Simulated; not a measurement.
# Rh2C2O6, PBE +U: a self-consistent calculation at fixed positions

Program: an electronic-structure code (development build), plane waves with its own PAW datasets. The cell is a known structure type with other elements put in, then strained and with its atoms displaced. It was generated, and needn't be a real material.

## Input

Lengths are in Å, energies in eV and positions fractional. Keys for the starting density, mixing and convergence are left out.

```yaml
crystal:
  lattice:
    - [2.223204, 3.904686, -0.150968]
    - [-2.320838, 3.961055, -0.049847]
    - [-0.064203, -2.73284, 4.203556]
  atoms:
    - { symbol: Rh, position: [0.987469, 0.006602, 0.988127] }
    - { symbol: Rh, position: [0.515596, 0.504408, 0.520823] }
    - { symbol: C, position: [0.261077, 0.247709, 0.744495] }
    - { symbol: C, position: [0.742615, 0.753661, 0.257313] }
    - { symbol: O, position: [0.538197, 0.95908, 0.736843] }
    - { symbol: O, position: [0.278579, 0.539757, 0.768543] }
    - { symbol: O, position: [0.962598, 0.254146, 0.745941] }
    - { symbol: O, position: [0.49414, 0.039745, 0.253844] }
    - { symbol: O, position: [0.74822, 0.435051, 0.232838] }
    - { symbol: O, position: [0.045395, 0.740048, 0.253791] }
kpoints:
  mp_grid: { grid: [5, 5, 4], shift: [0.0, 0.5, 0.0] }
magnetization:
  spin_polarized: true
scf:
  occupations: { method: fermi_dirac, width: 0.0262 }
hamiltonian:
  pseudopotentials: { kind: paw }
  xc: pbe
  hubbard:
    projectors: all-electron-ortho-atomic
    sites: [{ species: Rh, l: d, u: 4.31, j: 0.49 }]
    double_counting: amf
basis:
  ecutwfc: 420
```

## Result

- Free energy: -16701.2560 eV per cell, -1670.1256 eV per atom (its zero depends on the PAW datasets)
- Energy extrapolated to zero smearing: -16701.2530 eV per cell
- Valence electrons: 78
- k-points at the start of the run: 51
- Spin: collinear
- Total spin moment of the cell: about 1.4 μB

Electrons near each atom are the smooth valence density's integral over a sphere (radii in Å: Rh 1.40, C 1.06, O 0.95). The spheres may overlap, only waves up to 11 Å⁻¹ are summed, and the values aren't ionic charges. The spin moments are the program's own, from other spheres that don't overlap.

| Atom | Electrons | Spin moment, μB |
|---|---|---|
| Rh 1 | 17.49 | 0.47 |
| Rh 2 | 17.78 | 0.24 |
| C 3 | 5.73 | 0.04 |
| C 4 | 5.74 | 0.04 |
| O 5 | 6.23 | 0.02 |
| O 6 | 6.08 | 0.03 |
| O 7 | 6.16 | 0.03 |
| O 8 | 6.20 | 0.02 |
| O 9 | 6.01 | 0.02 |
| O 10 | 6.06 | 0.04 |

Long-wave Fourier components of the smooth valence density, as its integral over the cell times exp(-iG·r), in electrons:

| h k l | d, Å | Re | Im |
|---|---|---|---|
| 0 0 1 | 4.129 | 0.23 | 2.60 |
| 1 1 -1 | 3.803 | -0.48 | -0.39 |
| 0 1 0 | 3.802 | -0.11 | -0.87 |
| 1 0 0 | 3.639 | -1.23 | 2.97 |
| 1 0 -1 | 3.394 | 13.2 | 0.93 |
| 0 1 -1 | 3.325 | 12.7 | -0.20 |
| 1 1 0 | 3.240 | 14.7 | -0.03 |
| 1 1 -2 | 2.497 | 25.7 | -1.01 |
| 0 1 1 | 2.460 | 22.7 | -1.31 |
| 1 0 1 | 2.347 | 23.7 | -1.20 |
| 1 2 -1 | 2.295 | 10.2 | -1.08 |
| 1 -1 0 | 2.270 | 8.73 | 1.45 |
| 2 1 -1 | 2.242 | 9.05 | 0.08 |
| 1 0 -2 | 2.155 | -0.50 | -2.56 |

This state isn't known to be the ground state.
